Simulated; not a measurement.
# Si4Cu4Lu4, r2SCAN: a self-consistent calculation at fixed positions

Program: an electronic-structure code (development build), plane waves with its own PAW datasets. The cell is strained, with displaced atoms. It was generated, and needn't be a real material.

## Input

Lengths are in Å, energies in eV and positions fractional. Keys for the starting density, mixing and convergence are left out.

```yaml
crystal:
  lattice:
    - [6.140212, 3.646039, -0.013407]
    - [-2.016409, 3.593509, -0.018657]
    - [2.066376, 3.585634, 6.823922]
  atoms:
    - { symbol: Si, position: [0.297894, 0.659384, 0.748158] }
    - { symbol: Si, position: [0.802118, 0.120999, 0.749987] }
    - { symbol: Si, position: [0.198062, 0.859388, 0.281962] }
    - { symbol: Si, position: [0.711299, 0.381009, 0.256909] }
    - { symbol: Cu, position: [0.022498, 0.378832, 0.245556], spin: 1.0 }
    - { symbol: Cu, position: [0.536153, 0.940985, 0.239201], spin: 1.0 }
    - { symbol: Cu, position: [0.447076, 0.114456, 0.759572], spin: 1.0 }
    - { symbol: Cu, position: [0.951662, 0.614268, 0.75917], spin: 1.0 }
    - { symbol: Lu, position: [0.992287, 0.980915, 0.992401] }
    - { symbol: Lu, position: [0.50857, 0.518634, 0.992167] }
    - { symbol: Lu, position: [0.264164, 0.232648, 0.487063] }
    - { symbol: Lu, position: [0.747899, 0.730784, 0.502434] }
kpoints:
  mp_grid: { grid: [3, 5, 3], shift: [0.0, 0.0, 0.5] }
magnetization:
  spin_polarized: true
scf:
  occupations: { method: fermi_dirac }
hamiltonian:
  pseudopotentials: { kind: paw }
  xc: r2scan
basis:
  ecutwfc: 500
```

## Result

- Free energy: -88063.1451 eV per cell, -7338.5954 eV per atom (its zero depends on the PAW datasets)
- Energy extrapolated to zero smearing: -88063.0904 eV per cell
- Valence electrons: 192
- k-points at the start of the run: 23
- Spin: collinear, with every site's spin moment under 0.01 μB

Electrons near each atom are the smooth valence density's integral over a sphere (radii in Å: Si 1.40, Cu 1.40, Lu 1.40). The spheres may overlap, only waves up to 11 Å⁻¹ are summed, and the values aren't ionic charges.

| Atom | Electrons |
|---|---|
| Si 1 | 3.64 |
| Si 2 | 3.60 |
| Si 3 | 3.58 |
| Si 4 | 3.72 |
| Cu 5 | 18.90 |
| Cu 6 | 18.97 |
| Cu 7 | 18.91 |
| Cu 8 | 18.93 |
| Lu 9 | 22.96 |
| Lu 10 | 22.93 |
| Lu 11 | 23.05 |
| Lu 12 | 22.96 |

Long-wave Fourier components of the smooth valence density, as the integral over the cell of the density times exp(-iG·r), in electrons:

| h k l | d, Å | Re | Im |
|---|---|---|---|
| 0 0 1 | 6.840 | 3.03 | 0.76 |
| 1 0 0 | 6.338 | -1.53 | 3.46 |
| 1 0 1 | 6.319 | 1.29 | 2.63 |
| 0 1 0 | 3.954 | 3.31 | -0.18 |
| 0 1 1 | 3.934 | -6.82 | 1.44 |
| 1 0 -1 | 3.849 | 1.36 | 2.47 |
| 1 0 2 | 3.837 | 1.87 | 2.31 |
| 1 1 1 | 3.606 | 45.0 | 6.02 |
| 2 0 1 | 3.570 | 44.7 | -3.11 |
| 1 -1 0 | 3.531 | 32.5 | -11.8 |
| 0 0 2 | 3.420 | 6.10 | 7.48 |
| 1 1 0 | 3.203 | -50.2 | -2.19 |
| 1 1 2 | 3.177 | 47.4 | -2.27 |
| 2 0 0 | 3.169 | 47.6 | 9.68 |

This state isn't known to be the ground state.
